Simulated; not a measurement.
# Si4Ru2Pr2, PBE: a self-consistent calculation at fixed positions

Program: an electronic-structure code (development build), plane waves with its own PAW datasets. The cell matches entry 1533079 of the Crystallography Open Database, at 0.960 times its volume per atom.

## Input

Lengths are in Å, energies in eV and positions fractional. Keys for the starting density, mixing and convergence are left out.

```yaml
crystal:
  lattice:
    - [4.41093097, 0.0, 0.0]
    - [0.0, 4.0015066, 0.0]
    - [-1.73573241, 0.0, 7.97414631]
  atoms:
    - { symbol: Si, position: [0.0336, 0.25, 0.0899] }
    - { symbol: Si, position: [0.9664, 0.75, 0.9101] }
    - { symbol: Ru, position: [0.1179, 0.25, 0.3877], spin: 2.0 }
    - { symbol: Ru, position: [0.8821, 0.75, 0.6123], spin: 2.0 }
    - { symbol: Pr, position: [0.4122, 0.25, 0.7988], spin: 2.0 }
    - { symbol: Pr, position: [0.5878, 0.75, 0.2012], spin: 2.0 }
    - { symbol: Si, position: [0.6697, 0.25, 0.4926] }
    - { symbol: Si, position: [0.3303, 0.75, 0.5074] }
kpoints:
  mp_grid: { grid: [4, 5, 3], shift: [0.5, 0.0, 0.5] }
magnetization:
  spin_polarized: true
scf:
  occupations: { method: fermi_dirac, width: 0.0943 }
hamiltonian:
  pseudopotentials: { kind: paw }
  xc: pbe
basis:
  ecutwfc: 420
```

## Result

- Free energy: -28176.1110 eV per cell, -3522.0139 eV per atom (its zero depends on the PAW datasets)
- Energy extrapolated to zero smearing: -28175.9251 eV per cell
- Valence electrons: 74
- k-points at the start of the run: 30 (the crystal's symmetry wasn't imposed)
- Spin: collinear
- Total spin moment of the cell: about 4.1 μB

Electrons near each atom are the smooth valence density's integral over a sphere (radii in Å: Si 1.40, Ru 1.40, Pr 1.40). The spheres may overlap, only waves up to 11 Å⁻¹ are summed, and the values aren't ionic charges. The spin moments are the program's own, from other spheres that don't overlap.

| Atom | Electrons | Spin moment, μB |
|---|---|---|
| Si 1 | 3.57 | -0.01 |
| Si 2 | 3.57 | -0.01 |
| Ru 3 | 15.65 | -0.04 |
| Ru 4 | 15.65 | -0.04 |
| Pr 5 | 10.50 | 1.95 |
| Pr 6 | 10.50 | 1.95 |
| Si 7 | 4.21 | 0.00 |
| Si 8 | 4.21 | 0.00 |

Long-wave Fourier components of the smooth valence density, as its integral over the cell times exp(-iG·r), in electrons:

| h k l | d, Å | Re | Im |
|---|---|---|---|
| 0 0 1 | 7.974 | -16.8 | 0.00 |
| 1 0 0 | 4.310 | 6.27 | 0.00 |
| 1 0 -1 | 4.182 | -9.53 | 0.00 |
| 0 0 2 | 3.987 | -3.44 | 0.00 |
| 0 1 1 | 3.576 | -3.11 | 0.00 |
| 0 1 -1 | 3.576 | 3.11 | 0.00 |
| 1 0 1 | 3.494 | -14.8 | 0.00 |
| 1 0 -2 | 3.297 | -5.99 | 0.00 |
| 1 1 0 | 2.933 | -17.1 | 0.00 |
| 1 -1 0 | 2.933 | 17.1 | 0.00 |
| 1 1 -1 | 2.891 | 24.4 | 0.00 |
| 1 -1 -1 | 2.891 | -24.4 | 0.00 |
| 0 1 2 | 2.824 | 22.4 | 0.00 |
| 0 1 -2 | 2.824 | -22.4 | 0.00 |

This state isn't known to be the ground state. An open f shell has many self-consistent states, and a run often ends in a higher one.
